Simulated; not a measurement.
# Co4Er4Al2, PBE: a self-consistent calculation at fixed positions

Program: an electronic-structure code (development build), plane waves with its own PAW datasets. The cell is a known structure type with other elements put in, at an estimated volume. It was generated, and needn't be a real material.

## Input

Lengths are in Å, energies in eV and positions fractional. Keys for the starting density, mixing and convergence are left out.

```yaml
crystal:
  lattice:
    - [4.575036, 2.674453, 0.0]
    - [4.575036, -2.674453, 0.0]
    - [1.77601, 0.0, -7.181915]
  atoms:
    - { symbol: Co, position: [0.28106, 0.99858, 0.99405] }
    - { symbol: Co, position: [0.00142, 0.71894, 0.50595] }
    - { symbol: Co, position: [0.71894, 0.00142, 0.00595] }
    - { symbol: Co, position: [0.99858, 0.28106, 0.49405] }
    - { symbol: Er, position: [0.50019, 0.20831, 0.64571] }
    - { symbol: Er, position: [0.79169, 0.49981, 0.85429] }
    - { symbol: Er, position: [0.49981, 0.79169, 0.35429] }
    - { symbol: Er, position: [0.20831, 0.50019, 0.14571] }
    - { symbol: Al, position: [0.1252, 0.8748, 0.75] }
    - { symbol: Al, position: [0.8748, 0.1252, 0.25] }
kpoints:
  mp_grid: { grid: [4, 4, 3], shift: [0.0, 0.0, 0.0] }
magnetization:
  spin_polarized: false
scf:
  occupations: { method: methfessel_paxton, width: 0.0587 }
  lower_state_search: "off"
hamiltonian:
  pseudopotentials: { kind: paw }
  xc: pbe
basis:
  ecutwfc: 420
```

## Result

- Free energy: -69925.3098 eV per cell, -6992.5310 eV per atom (its zero depends on the PAW datasets)
- Energy extrapolated to zero smearing: -69925.3102 eV per cell
- Valence electrons: 162
- k-points at the start of the run: 17
- Spin: not polarised

Electrons near each atom are the smooth valence density's integral over a sphere (radii in Å: Co 1.39, Er 1.40, Al 1.40). The spheres may overlap, only waves up to 11 Å⁻¹ are summed, and the values aren't ionic charges.

| Atom | Electrons |
|---|---|
| Co 1 | 16.82 |
| Co 2 | 16.82 |
| Co 3 | 16.82 |
| Co 4 | 16.82 |
| Er 5 | 20.13 |
| Er 6 | 20.13 |
| Er 7 | 20.13 |
| Er 8 | 20.13 |
| Al 9 | 2.42 |
| Al 10 | 2.42 |

Long-wave Fourier components of the smooth valence density, as its integral over the cell times exp(-iG·r), in electrons:

| h k l | d, Å | Re | Im |
|---|---|---|---|
| 0 1 0 | 4.582 | -0.41 | 0.00 |
| 1 0 0 | 4.582 | -0.41 | 0.00 |
| 1 1 0 | 4.441 | -26.3 | 0.00 |
| 0 1 1 | 4.100 | 31.5 | 0.00 |
| 1 0 1 | 4.100 | -31.5 | 0.00 |
| 0 1 -1 | 3.663 | -14.6 | 0.00 |
| 1 0 -1 | 3.663 | 14.6 | 0.00 |
| 0 0 2 | 3.591 | 36.2 | 0.00 |
| 1 1 2 | 3.192 | 53.5 | 0.00 |
| 0 1 2 | 3.013 | -0.27 | 0.00 |
| 1 0 2 | 3.013 | -0.27 | 0.00 |
| 1 -1 0 | 2.675 | -23.5 | 0.00 |
| 0 1 -2 | 2.670 | 47.0 | 0.00 |
| 1 0 -2 | 2.670 | 47.0 | 0.00 |

This state isn't known to be the ground state.
